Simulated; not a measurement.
# Mn2O4, PBE with spin-orbit coupling: a self-consistent calculation at fixed positions

Program: an electronic-structure code (development build), plane waves with its own PAW datasets. The cell is a known structure type with other elements put in, at an estimated volume. It was generated, and needn't be a real material.

## Input

Lengths are in Å, energies in eV and positions fractional. Keys for the starting density, mixing and convergence are left out.

```yaml
crystal:
  lattice:
    - [4.482099, 0.0, 0.0]
    - [0.0, 4.482099, 0.0]
    - [0.0, 0.0, 3.044137]
  atoms:
    - { symbol: Mn, position: [0.0, 0.0, 0.0], spin: 4.5, spin_axis: [0.0, 0.0, 1.0] }
    - { symbol: Mn, position: [0.5, 0.5, 0.5], spin: -4.5, spin_axis: [0.0, 0.0, 1.0] }
    - { symbol: O, position: [0.305, 0.305, 0.0] }
    - { symbol: O, position: [0.195, 0.805, 0.5] }
    - { symbol: O, position: [0.695, 0.695, 0.0] }
    - { symbol: O, position: [0.805, 0.195, 0.5] }
kpoints:
  mp_grid: { grid: [4, 4, 6], shift: [0.5, 0.5, 0.5] }
magnetization:
  noncollinear: true
  spin_orbit: true
scf:
  occupations: { method: fermi_dirac }
hamiltonian:
  pseudopotentials: { kind: paw_fr }
  xc: pbe
basis:
  ecutwfc: 420
```

## Result

- Free energy: -10067.6011 eV per cell, -1677.9335 eV per atom (its zero depends on the PAW datasets)
- Energy extrapolated to zero smearing: -10067.5833 eV per cell
- Valence electrons: 54
- k-points at the start of the run: 9
- Spin: spinor wavefunctions
- Total spin moment of the cell: about (0.0, 0.0, 0.0) μB

Electrons near each atom are the smooth valence density's integral over a sphere (radii in Å: Mn 1.40, O 0.95). The spheres may overlap, only waves up to 11 Å⁻¹ are summed, and the values aren't ionic charges. The spin moments are the program's own, under a smooth weight round each atom that overlaps its neighbours', so an atom can show some of a neighbour's spin and they needn't add up to the total.

| Atom | Electrons | Spin moment (x, y, z), μB |
|---|---|---|
| Mn 1 | 15.26 | 0.00, 0.00, 2.48 |
| Mn 2 | 15.26 | 0.00, 0.00, -2.48 |
| O 3 | 5.65 | 0.00, 0.00, -0.13 |
| O 4 | 5.65 | 0.00, 0.00, 0.13 |
| O 5 | 5.65 | 0.00, 0.00, -0.13 |
| O 6 | 5.65 | 0.00, 0.00, 0.13 |

Long-wave Fourier components of the smooth valence density, as its integral over the cell times exp(-iG·r), in electrons:

| h k l | d, Å | Re | Im |
|---|---|---|---|
| 1 1 0 | 3.169 | 23.0 | 0.00 |
| 1 -1 0 | 3.169 | 23.0 | 0.00 |
| 0 1 1 | 2.518 | 12.9 | 0.00 |
| 0 1 -1 | 2.518 | 12.9 | 0.00 |
| 1 0 1 | 2.518 | 12.9 | 0.00 |
| 1 0 -1 | 2.518 | 12.9 | 0.00 |
| 0 2 0 | 2.241 | 6.00 | 0.00 |
| 2 0 0 | 2.241 | 6.00 | 0.00 |
| 1 1 1 | 2.196 | -12.0 | 0.00 |
| 1 1 -1 | 2.196 | -12.0 | 0.00 |
| 1 -1 1 | 2.196 | 12.0 | 0.00 |
| 1 -1 -1 | 2.196 | 12.0 | 0.00 |
| 1 2 0 | 2.005 | 7.21 | 0.00 |
| 1 -2 0 | 2.005 | -7.21 | 0.00 |

This state isn't known to be the ground state.
